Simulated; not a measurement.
# Ir2Si2Sm, PBE: a self-consistent calculation at fixed positions

Program: an electronic-structure code (development build), plane waves with its own PAW datasets. The cell is disordered. It was generated, and needn't be a real material.

## Input

Lengths are in Å, energies in eV and positions fractional. Keys for the starting density, mixing and convergence are left out.

```yaml
crystal:
  lattice:
    - [4.394364, 0.147152, -0.251922]
    - [0.399446, 4.610007, 0.297778]
    - [0.036459, 0.449837, 4.483875]
  atoms:
    - { symbol: Ir, position: [0.300063, 0.281051, 0.482478] }
    - { symbol: Ir, position: [0.725689, 0.256368, 0.89613] }
    - { symbol: Si, position: [0.212885, 0.002403, 0.090881] }
    - { symbol: Si, position: [0.266699, 0.749137, 0.715444] }
    - { symbol: Sm, position: [0.754454, 0.711341, 0.356671] }
kpoints:
  mp_grid: { grid: [4, 4, 4], shift: [0.0, 0.5, 0.0] }
magnetization:
  spin_polarized: false
scf:
  occupations: { method: fermi_dirac }
  lower_state_search: "off"
hamiltonian:
  pseudopotentials: { kind: paw }
  xc: pbe
basis:
  ecutwfc: 420
```

## Result

- Free energy: -33382.8545 eV per cell, -6676.5709 eV per atom (its zero depends on the PAW datasets)
- Energy extrapolated to zero smearing: -33382.5004 eV per cell
- Valence electrons: 58
- k-points at the start of the run: 32
- Spin: not polarised

Electrons near each atom are the smooth valence density's integral over a sphere (radii in Å: Ir 1.40, Si 1.40, Sm 1.40). The spheres may overlap, only waves up to 11 Å⁻¹ are summed, and the values aren't ionic charges.

| Atom | Electrons |
|---|---|
| Ir 1 | 16.05 |
| Ir 2 | 15.92 |
| Si 3 | 3.89 |
| Si 4 | 3.59 |
| Sm 5 | 13.94 |

Long-wave Fourier components of the smooth valence density, as its integral over the cell times exp(-iG·r), in electrons:

| h k l | d, Å | Re | Im |
|---|---|---|---|
| 0 1 0 | 4.538 | -3.66 | -12.6 |
| 0 0 1 | 4.436 | -8.46 | -1.66 |
| 1 0 0 | 4.365 | -5.41 | 7.77 |
| 0 1 1 | 3.483 | 16.3 | -3.25 |
| 1 1 0 | 3.363 | -6.30 | 3.01 |
| 1 0 -1 | 3.219 | 1.81 | 12.9 |
| 1 0 1 | 3.014 | 2.19 | 10.3 |
| 1 -1 0 | 2.967 | 7.51 | -6.18 |
| 0 1 -1 | 2.932 | -6.56 | -4.55 |
| 1 1 1 | 2.783 | 18.3 | 9.97 |
| 1 -1 -1 | 2.666 | -18.6 | 13.1 |
| 1 1 -1 | 2.587 | 20.0 | -14.8 |
| 1 -1 1 | 2.305 | -17.0 | -9.56 |
| 0 2 0 | 2.269 | -18.8 | 0.31 |

This state isn't known to be the ground state.
